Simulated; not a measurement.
# Cs2SbAgCl6, a composed functional: a self-consistent calculation at fixed positions

Program: an electronic-structure code (development build), plane waves with its own PAW datasets. The cell matches entry 1546185 of the Crystallography Open Database, at 0.994 times its volume per atom.

## Input

Lengths are in Å, energies in eV and positions fractional. Keys for the starting density, mixing and convergence are left out.

```yaml
crystal:
  lattice:
    - [0.0, 5.32057, 5.32057]
    - [5.32057, 0.0, 5.32057]
    - [5.32057, 5.32057, 0.0]
  atoms:
    - { symbol: Cs, position: [0.25, 0.25, 0.25] }
    - { symbol: Cs, position: [0.75, 0.75, 0.75] }
    - { symbol: Sb, position: [0.0, 0.0, 0.0] }
    - { symbol: Ag, position: [0.5, 0.5, 0.5] }
    - { symbol: Cl, position: [0.75373, 0.24627, 0.24627] }
    - { symbol: Cl, position: [0.24627, 0.75373, 0.24627] }
    - { symbol: Cl, position: [0.24627, 0.75373, 0.75373] }
    - { symbol: Cl, position: [0.75373, 0.24627, 0.75373] }
    - { symbol: Cl, position: [0.24627, 0.24627, 0.75373] }
    - { symbol: Cl, position: [0.75373, 0.75373, 0.24627] }
kpoints:
  mp_grid: { grid: [3, 3, 3], shift: [0.0, 0.0, 0.0] }
magnetization:
  spin_polarized: false
scf:
  occupations: { method: fermi_dirac, width: 0.0145 }
  lower_state_search: "off"
hamiltonian:
  pseudopotentials: { kind: paw }
  xc:
    exchange: { pbe: { weight: 1.0, kappa: 0.888, mu: 0.171 } }
    correlation: pbe
basis:
  ecutwfc: 420
```

## Result

- Free energy: -31673.8986 eV per cell, -3167.3899 eV per atom (its zero depends on the PAW datasets)
- Energy extrapolated to zero smearing: -31673.8986 eV per cell
- Valence electrons: 94
- k-points at the start of the run: 4
- Spin: not polarised

Electrons near each atom are the smooth valence density's integral over a sphere (radii in Å: Cs 1.40, Sb 1.40, Ag 1.40, Cl 1.28). The spheres may overlap, only waves up to 11 Å⁻¹ are summed, and the values aren't ionic charges.

| Atom | Electrons |
|---|---|
| Cs 1 | 6.68 |
| Cs 2 | 6.68 |
| Sb 3 | 12.86 |
| Ag 4 | 17.89 |
| Cl 5 | 6.21 |
| Cl 6 | 6.21 |
| Cl 7 | 6.21 |
| Cl 8 | 6.21 |
| Cl 9 | 6.21 |
| Cl 10 | 6.21 |

Long-wave Fourier components of the smooth valence density, as its integral over the cell times exp(-iG·r), in electrons:

| h k l | d, Å | Re | Im |
|---|---|---|---|
| 0 0 1 | 6.144 | -3.46 | 0.00 |
| 0 1 0 | 6.144 | -3.46 | 0.00 |
| 1 0 0 | 6.144 | -3.46 | 0.00 |
| 1 1 1 | 6.144 | -3.46 | 0.00 |
| 0 1 1 | 5.321 | 27.7 | 0.00 |
| 1 0 1 | 5.321 | 27.7 | 0.00 |
| 1 1 0 | 5.321 | 27.7 | 0.00 |
| 0 1 -1 | 3.762 | 24.1 | 0.00 |
| 1 0 -1 | 3.762 | 24.1 | 0.00 |
| 1 1 2 | 3.762 | 24.1 | 0.00 |
| 1 2 1 | 3.762 | 24.1 | 0.00 |
| 1 -1 0 | 3.762 | 24.1 | 0.00 |
| 2 1 1 | 3.762 | 24.1 | 0.00 |
| 0 1 2 | 3.208 | -4.20 | 0.00 |

This state isn't known to be the ground state.
